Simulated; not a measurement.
# Ru2MnSb, PBE: a self-consistent calculation at fixed positions

Program: an electronic-structure code (development build), plane waves with its own PAW datasets. The cell is a known structure type with other elements put in, at an estimated volume. It was generated, and needn't be a real material.

## Input

Lengths are in Å, energies in eV and positions fractional. Keys for the starting density, mixing and convergence are left out.

```yaml
crystal:
  lattice:
    - [0.0, 3.073512, 3.073512]
    - [3.073512, 0.0, 3.073512]
    - [3.073512, 3.073512, 0.0]
  atoms:
    - { symbol: Ru, position: [0.25, 0.25, 0.25] }
    - { symbol: Ru, position: [0.75, 0.75, 0.75] }
    - { symbol: Mn, position: [0.5, 0.5, 0.5] }
    - { symbol: Sb, position: [0.0, 0.0, 0.0] }
kpoints:
  mp_grid: { grid: [5, 5, 5], shift: [0.0, 0.0, 0.0] }
magnetization:
  spin_polarized: false
scf:
  occupations: { method: fermi_dirac }
  lower_state_search: "off"
hamiltonian:
  pseudopotentials: { kind: paw }
  xc: pbe
basis:
  ecutwfc: 420
```

## Result

- Free energy: -22139.5566 eV per cell, -5534.8891 eV per atom (its zero depends on the PAW datasets)
- Energy extrapolated to zero smearing: -22139.3853 eV per cell
- Valence electrons: 62
- k-points at the start of the run: 10
- Spin: not polarised

Electrons near each atom are the smooth valence density's integral over a sphere (radii in Å: Ru 1.40, Mn 1.40, Sb 1.40). The spheres may overlap, only waves up to 11 Å⁻¹ are summed, and the values aren't ionic charges.

| Atom | Electrons |
|---|---|
| Ru 1 | 15.37 |
| Ru 2 | 15.37 |
| Mn 3 | 14.68 |
| Sb 4 | 13.50 |

Long-wave Fourier components of the smooth valence density, as its integral over the cell times exp(-iG·r), in electrons:

| h k l | d, Å | Re | Im |
|---|---|---|---|
| 0 0 1 | 3.549 | -1.41 | 0.00 |
| 0 1 0 | 3.549 | -1.41 | 0.00 |
| 1 0 0 | 3.549 | -1.41 | 0.00 |
| 1 1 1 | 3.549 | -1.41 | 0.00 |
| 0 1 1 | 3.074 | -0.17 | 0.00 |
| 1 0 1 | 3.074 | -0.17 | 0.00 |
| 1 1 0 | 3.074 | -0.17 | 0.00 |
| 0 1 -1 | 2.173 | 27.7 | 0.00 |
| 1 0 -1 | 2.173 | 27.7 | 0.00 |
| 1 1 2 | 2.173 | 27.7 | 0.00 |
| 1 2 1 | 2.173 | 27.7 | 0.00 |
| 1 -1 0 | 2.173 | 27.7 | 0.00 |
| 2 1 1 | 2.173 | 27.7 | 0.00 |
| 0 1 2 | 1.853 | -1.58 | 0.00 |

This state isn't known to be the ground state.
